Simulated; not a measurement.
# SmB2, PBE: a self-consistent calculation at fixed positions

Program: an electronic-structure code (development build), plane waves with its own PAW datasets. The cell matches entry 1510834 of the Crystallography Open Database, at 1.003 times its volume per atom.

## Input

Lengths are in Å, energies in eV and positions fractional. Keys for the starting density, mixing and convergence are left out.

```yaml
crystal:
  lattice:
    - [1.656605, 2.869319, 0.0]
    - [-1.656605, 2.869319, 0.0]
    - [0.0, 0.0, 4.022896]
  atoms:
    - { symbol: Sm, position: [0.0, 0.0, 0.0] }
    - { symbol: B, position: [0.3333, 0.3334, 0.5] }
    - { symbol: B, position: [0.6666, 0.6667, 0.5] }
kpoints:
  mp_grid: { grid: [6, 6, 5], shift: [0.0, 0.0, 0.0] }
magnetization:
  spin_polarized: false
scf:
  occupations: { method: gaussian, width: 0.0151 }
  lower_state_search: "off"
hamiltonian:
  pseudopotentials: { kind: paw }
  xc: pbe
basis:
  ecutwfc: 420
```

## Result

- Free energy: -8553.0023 eV per cell, -2851.0008 eV per atom (its zero depends on the PAW datasets)
- Energy extrapolated to zero smearing: -8552.9999 eV per cell
- Valence electrons: 22
- k-points at the start of the run: 39
- Spin: not polarised

Electrons near each atom are the smooth valence density's integral over a sphere (radii in Å: Sm 1.40, B 1.15). The spheres may overlap, only waves up to 11 Å⁻¹ are summed, and the values aren't ionic charges.

| Atom | Electrons |
|---|---|
| Sm 1 | 13.90 |
| B 2 | 2.88 |
| B 3 | 2.88 |

Long-wave Fourier components of the smooth valence density, as its integral over the cell times exp(-iG·r), in electrons:

| h k l | d, Å | Re | Im |
|---|---|---|---|
| 0 0 1 | 4.023 | 7.06 | 0.00 |
| 0 1 0 | 2.869 | 6.93 | 0.00 |
| 1 0 0 | 2.869 | 6.93 | 0.00 |
| 1 1 0 | 2.869 | 6.93 | 0.00 |
| 0 1 1 | 2.336 | 7.22 | 0.00 |
| 0 1 -1 | 2.336 | 7.22 | 0.00 |
| 1 0 1 | 2.336 | 7.22 | 0.00 |
| 1 0 -1 | 2.336 | 7.22 | 0.00 |
| 1 1 1 | 2.336 | 7.22 | 0.00 |
| 1 1 -1 | 2.336 | 7.22 | 0.00 |
| 0 0 2 | 2.011 | 5.95 | 0.00 |
| 1 -1 0 | 1.657 | 3.57 | 0.00 |
| 1 2 0 | 1.657 | 3.57 | 0.00 |
| 2 1 0 | 1.657 | 3.57 | 0.00 |

This state isn't known to be the ground state.
